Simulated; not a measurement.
# P4Si2Mg2, B3LYP: a self-consistent calculation at fixed positions

Program: an electronic-structure code (development build), plane waves with its own PAW datasets. The cell is strained, with displaced atoms. It was generated, and needn't be a real material.

## Input

Lengths are in Å, energies in eV and positions fractional. Keys for the starting density, mixing and convergence are left out.

```yaml
crystal:
  lattice:
    - [0.002729, 5.608507, -0.00396]
    - [5.607678, 0.002729, 0.004096]
    - [2.801594, 2.809108, -4.940077]
  atoms:
    - { symbol: P, position: [0.696618, 0.112274, 0.213289] }
    - { symbol: P, position: [0.898018, 0.941535, 0.752635] }
    - { symbol: P, position: [0.113375, 0.629067, 0.230536] }
    - { symbol: P, position: [0.345708, 0.322188, 0.808237] }
    - { symbol: Si, position: [0.002641, 0.955521, 0.008985] }
    - { symbol: Si, position: [0.781798, 0.270795, 0.486404] }
    - { symbol: Mg, position: [0.250917, 0.804969, 0.470347] }
    - { symbol: Mg, position: [0.506788, 0.49246, 0.011357] }
kpoints:
  mp_grid: { grid: [2, 2, 2], shift: [0, 0, 0] }
magnetization:
  spin_polarized: false
scf:
  occupations: { method: fermi_dirac, width: 0.0322 }
hamiltonian:
  pseudopotentials: { kind: paw }
  xc: b3lyp
basis:
  ecutwfc: 420
```

## Result

The hybrid ran on the mesh above. Its free energy and density were then corrected to a 4×4×4 mesh, by adding the change that a BLYP run showed between the two meshes.

- Free energy: -8176.5024 eV per cell, -1022.0628 eV per atom (its zero depends on the PAW datasets)
- Valence electrons: 48
- k-points at the start of the run: 8
- Spin: not polarised

Electrons near each atom are the smooth valence density's integral over a sphere (radii in Å: P 1.39, Si 1.40, Mg 1.40). The spheres may overlap, only waves up to 11 Å⁻¹ are summed, and the values aren't ionic charges.

| Atom | Electrons |
|---|---|
| P 1 | 4.86 |
| P 2 | 5.09 |
| P 3 | 5.12 |
| P 4 | 4.66 |
| Si 5 | 4.42 |
| Si 6 | 3.57 |
| Mg 7 | 9.15 |
| Mg 8 | 9.25 |

Long-wave Fourier components of the smooth valence density, as its integral over the cell times exp(-iG·r), in electrons:

| h k l | d, Å | Re | Im |
|---|---|---|---|
| 0 0 1 | 4.940 | 2.72 | -2.54 |
| 1 0 1 | 4.880 | -6.79 | 5.67 |
| 0 1 0 | 4.880 | -1.58 | 4.21 |
| 1 0 0 | 4.875 | -3.30 | -5.59 |
| 0 1 1 | 4.874 | -5.51 | -4.99 |
| 1 1 1 | 3.967 | 0.57 | 2.89 |
| 1 -1 0 | 3.964 | 0.60 | -2.24 |
| 1 -1 1 | 3.095 | 16.2 | 9.77 |
| 1 1 0 | 3.093 | 16.8 | 4.97 |
| 1 1 2 | 3.093 | 15.9 | -8.52 |
| 1 -1 -1 | 3.088 | 16.1 | -6.95 |
| 1 0 2 | 2.842 | -3.73 | -5.43 |
| 0 1 -1 | 2.842 | -10.5 | -7.15 |
| 1 0 -1 | 2.838 | -6.00 | 5.83 |

This state isn't known to be the ground state.
